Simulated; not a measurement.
# Rh4Pr2, PBE: a self-consistent calculation at fixed positions

Program: an electronic-structure code (development build), plane waves with its own PAW datasets. The cell is strained, with displaced atoms. It was generated, and needn't be a real material.

## Input

Lengths are in Å, energies in eV and positions fractional. Keys for the starting density, mixing and convergence are left out.

```yaml
crystal:
  lattice:
    - [0.066662, 3.830632, 3.821607]
    - [3.846132, 0.016445, 3.871824]
    - [3.831568, 3.866285, 0.031009]
  atoms:
    - { symbol: Rh, position: [0.626021, 0.639012, 0.622734] }
    - { symbol: Rh, position: [0.134001, 0.633532, 0.613976] }
    - { symbol: Rh, position: [0.62263, 0.633325, 0.115393] }
    - { symbol: Rh, position: [0.636515, 0.122302, 0.624434] }
    - { symbol: Pr, position: [0.994157, 0.988328, 0.011312] }
    - { symbol: Pr, position: [0.251347, 0.253063, 0.238369] }
kpoints:
  mp_grid: { grid: [4, 4, 4], shift: [0.0, 0.5, 0.0] }
magnetization:
  spin_polarized: false
scf:
  occupations: { method: fermi_dirac }
  lower_state_search: "off"
hamiltonian:
  pseudopotentials: { kind: paw }
  xc: pbe
basis:
  ecutwfc: 420
```

## Result

- Free energy: -39484.0292 eV per cell, -6580.6715 eV per atom (its zero depends on the PAW datasets)
- Energy extrapolated to zero smearing: -39483.6614 eV per cell
- Valence electrons: 94
- k-points at the start of the run: 32
- Spin: not polarised

Electrons near each atom are the smooth valence density's integral over a sphere (radii in Å: Rh 1.40, Pr 1.40). The spheres may overlap, only waves up to 11 Å⁻¹ are summed, and the values aren't ionic charges.

| Atom | Electrons |
|---|---|
| Rh 1 | 16.30 |
| Rh 2 | 16.32 |
| Rh 3 | 16.32 |
| Rh 4 | 16.30 |
| Pr 5 | 10.52 |
| Pr 6 | 10.51 |

Long-wave Fourier components of the smooth valence density, as its integral over the cell times exp(-iG·r), in electrons:

| h k l | d, Å | Re | Im |
|---|---|---|---|
| 1 1 1 | 4.461 | -11.1 | -10.5 |
| 0 1 0 | 4.436 | -8.84 | 13.4 |
| 0 0 1 | 4.413 | -10.4 | 9.89 |
| 1 0 0 | 4.358 | -10.7 | 11.1 |
| 1 0 1 | 3.840 | -1.88 | -0.75 |
| 1 1 0 | 3.830 | 0.39 | 1.01 |
| 0 1 1 | 3.805 | -1.08 | -0.36 |
| 1 2 1 | 2.729 | 9.56 | 1.46 |
| 1 1 2 | 2.721 | 9.47 | 0.05 |
| 0 1 -1 | 2.719 | 9.31 | -0.97 |
| 2 1 1 | 2.705 | 9.34 | 1.50 |
| 1 -1 0 | 2.684 | 9.19 | 2.21 |
| 1 0 -1 | 2.671 | 9.17 | 0.84 |
| 2 1 2 | 2.323 | 16.2 | -14.4 |

This state isn't known to be the ground state.
